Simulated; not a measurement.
# CuIrP2O7, RPBE: a self-consistent calculation at fixed positions

Program: an electronic-structure code (development build), plane waves with its own PAW datasets. The cell is a known structure type with other elements put in, at an estimated volume, with no exact symmetry. It was generated, and needn't be a real material.

## Input

Lengths are in Å, energies in eV and positions fractional. Keys for the starting density, mixing and convergence are left out.

```yaml
crystal:
  lattice:
    - [1.71426793, -4.16576364, 0.0]
    - [2.61882279, 2.0831678, 4.1422364]
    - [-2.59579702, -2.08259583, 4.1422364]
  atoms:
    - { symbol: Cu, position: [0.7229, 0.9193, 0.5309] }
    - { symbol: Ir, position: [0.7262, 0.2909, 0.905] }
    - { symbol: P, position: [0.312, 0.403, 0.425] }
    - { symbol: P, position: [0.134, 0.809, 0.019] }
    - { symbol: O, position: [0.005, 0.249, 0.598] }
    - { symbol: O, position: [0.481, 0.265, 0.261] }
    - { symbol: O, position: [0.507, 0.54, 0.583] }
    - { symbol: O, position: [0.222, 0.533, 0.15] }
    - { symbol: O, position: [0.447, 0.995, 0.846] }
    - { symbol: O, position: [0.963, 0.659, 0.87] }
    - { symbol: O, position: [0.94, 0.973, 0.145] }
kpoints:
  mp_grid: { grid: [4, 4, 4], shift: [0.5, 0.0, 0.0] }
magnetization:
  spin_polarized: false
scf:
  occupations: { method: fermi_dirac, width: 0.0128 }
  lower_state_search: "off"
hamiltonian:
  pseudopotentials: { kind: paw }
  xc: rpbe
basis:
  ecutwfc: 420
```

## Result

- Free energy: -24075.5860 eV per cell, -2188.6896 eV per atom (its zero depends on the PAW datasets)
- Energy extrapolated to zero smearing: -24075.5843 eV per cell
- Valence electrons: 88
- k-points at the start of the run: 32
- Spin: not polarised

Electrons near each atom are the smooth valence density's integral over a sphere (radii in Å: Cu 1.40, Ir 1.40, P 1.39, O 0.95). The spheres may overlap, only waves up to 11 Å⁻¹ are summed, and the values aren't ionic charges.

| Atom | Electrons |
|---|---|
| Cu 1 | 18.56 |
| Ir 2 | 16.25 |
| P 3 | 10.10 |
| P 4 | 9.72 |
| O 5 | 6.03 |
| O 6 | 6.07 |
| O 7 | 5.90 |
| O 8 | 5.98 |
| O 9 | 5.95 |
| O 10 | 6.05 |
| O 11 | 5.90 |

Long-wave Fourier components of the smooth valence density, as its integral over the cell times exp(-iG·r), in electrons:

| h k l | d, Å | Re | Im |
|---|---|---|---|
| 0 1 0 | 5.075 | 6.71 | -6.63 |
| 0 0 1 | 5.062 | -1.20 | 9.38 |
| 1 0 0 | 4.325 | -3.18 | 20.0 |
| 0 1 1 | 4.142 | -8.05 | -4.21 |
| 1 -1 0 | 3.722 | -1.83 | 10.0 |
| 1 0 1 | 3.722 | -5.10 | -8.03 |
| 0 1 -1 | 3.204 | -8.00 | -7.85 |
| 1 -1 1 | 3.008 | -19.3 | -33.7 |
| 1 1 1 | 2.994 | 24.2 | -6.04 |
| 1 -1 -1 | 2.989 | -20.2 | -13.5 |
| 1 1 0 | 2.983 | 2.23 | 19.3 |
| 1 0 -1 | 2.978 | 18.1 | -7.12 |
| 0 2 1 | 2.538 | -8.09 | -12.2 |
| 0 2 0 | 2.537 | 4.68 | 12.3 |

This state isn't known to be the ground state.
